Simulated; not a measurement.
# Cl6K2Mn, r2SCAN +U: a self-consistent calculation at fixed positions

Program: an electronic-structure code (development build), plane waves with its own PAW datasets. The cell is a known structure type with other elements put in, at an estimated volume. It was generated, and needn't be a real material.

## Input

Lengths are in Å, energies in eV and positions fractional. Keys for the starting density, mixing and convergence are left out.

```yaml
crystal:
  lattice:
    - [0.0, 4.769903, 4.769903]
    - [4.769903, 0.0, 4.769903]
    - [4.769903, 4.769903, 0.0]
  atoms:
    - { symbol: Cl, position: [0.76037, 0.23963, 0.23963] }
    - { symbol: Cl, position: [0.23963, 0.76037, 0.23963] }
    - { symbol: Cl, position: [0.23963, 0.76037, 0.76037] }
    - { symbol: Cl, position: [0.76037, 0.23963, 0.76037] }
    - { symbol: Cl, position: [0.23963, 0.23963, 0.76037] }
    - { symbol: Cl, position: [0.76037, 0.76037, 0.23963] }
    - { symbol: K, position: [0.25, 0.25, 0.25] }
    - { symbol: K, position: [0.75, 0.75, 0.75] }
    - { symbol: Mn, position: [0.0, 0.0, 0.0] }
kpoints:
  mp_grid: { grid: [3, 3, 3], shift: [0.0, 0.0, 0.0] }
magnetization:
  spin_polarized: true
scf:
  occupations: { method: fermi_dirac }
hamiltonian:
  pseudopotentials: { kind: paw }
  xc: r2scan
  hubbard:
    projectors: all-electron-ortho-atomic
    sites: [{ species: Mn, l: d, u_eff: 3.68 }]
    double_counting: amf
basis:
  ecutwfc: 500
```

## Result

- Free energy: -13506.2617 eV per cell, -1500.6957 eV per atom (its zero depends on the PAW datasets)
- Energy extrapolated to zero smearing: -13506.2614 eV per cell
- Valence electrons: 75
- k-points at the start of the run: 4
- Spin: collinear
- Total spin moment of the cell: about 3.0 μB

Electrons near each atom are the smooth valence density's integral over a sphere (radii in Å: Cl 1.28, K 1.40, Mn 1.40). The spheres may overlap, only waves up to 11 Å⁻¹ are summed, and the values aren't ionic charges. The spin moments are the program's own, from other spheres that don't overlap.

| Atom | Electrons | Spin moment, μB |
|---|---|---|
| Cl 1 | 6.24 | 0.08 |
| Cl 2 | 6.24 | 0.08 |
| Cl 3 | 6.24 | 0.08 |
| Cl 4 | 6.24 | 0.08 |
| Cl 5 | 6.24 | 0.08 |
| Cl 6 | 6.24 | 0.08 |
| K 7 | 7.80 | 0.00 |
| K 8 | 7.80 | 0.00 |
| Mn 9 | 14.62 | 2.20 |

Eigenvalues of the Hubbard occupation matrices (spin up; spin down):

- Mn 9 3d: 0.38 0.38 1.00 1.00 1.00; 0.11 0.11 0.11 0.56 0.56

Long-wave Fourier components of the smooth valence density, as its integral over the cell times exp(-iG·r), in electrons:

| h k l | d, Å | Re | Im |
|---|---|---|---|
| 0 0 1 | 5.508 | 15.3 | 0.00 |
| 0 1 0 | 5.508 | 15.3 | 0.00 |
| 1 0 0 | 5.508 | 15.3 | 0.00 |
| 1 1 1 | 5.508 | 15.3 | 0.00 |
| 0 1 1 | 4.770 | 9.62 | 0.00 |
| 1 0 1 | 4.770 | 9.62 | 0.00 |
| 1 1 0 | 4.770 | 9.62 | 0.00 |
| 0 1 -1 | 3.373 | 13.8 | 0.00 |
| 1 0 -1 | 3.373 | 13.8 | 0.00 |
| 1 1 2 | 3.373 | 13.8 | 0.00 |
| 1 2 1 | 3.373 | 13.8 | 0.00 |
| 1 -1 0 | 3.373 | 13.8 | 0.00 |
| 2 1 1 | 3.373 | 13.8 | 0.00 |
| 0 1 2 | 2.876 | 9.48 | 0.00 |

This state isn't known to be the ground state.
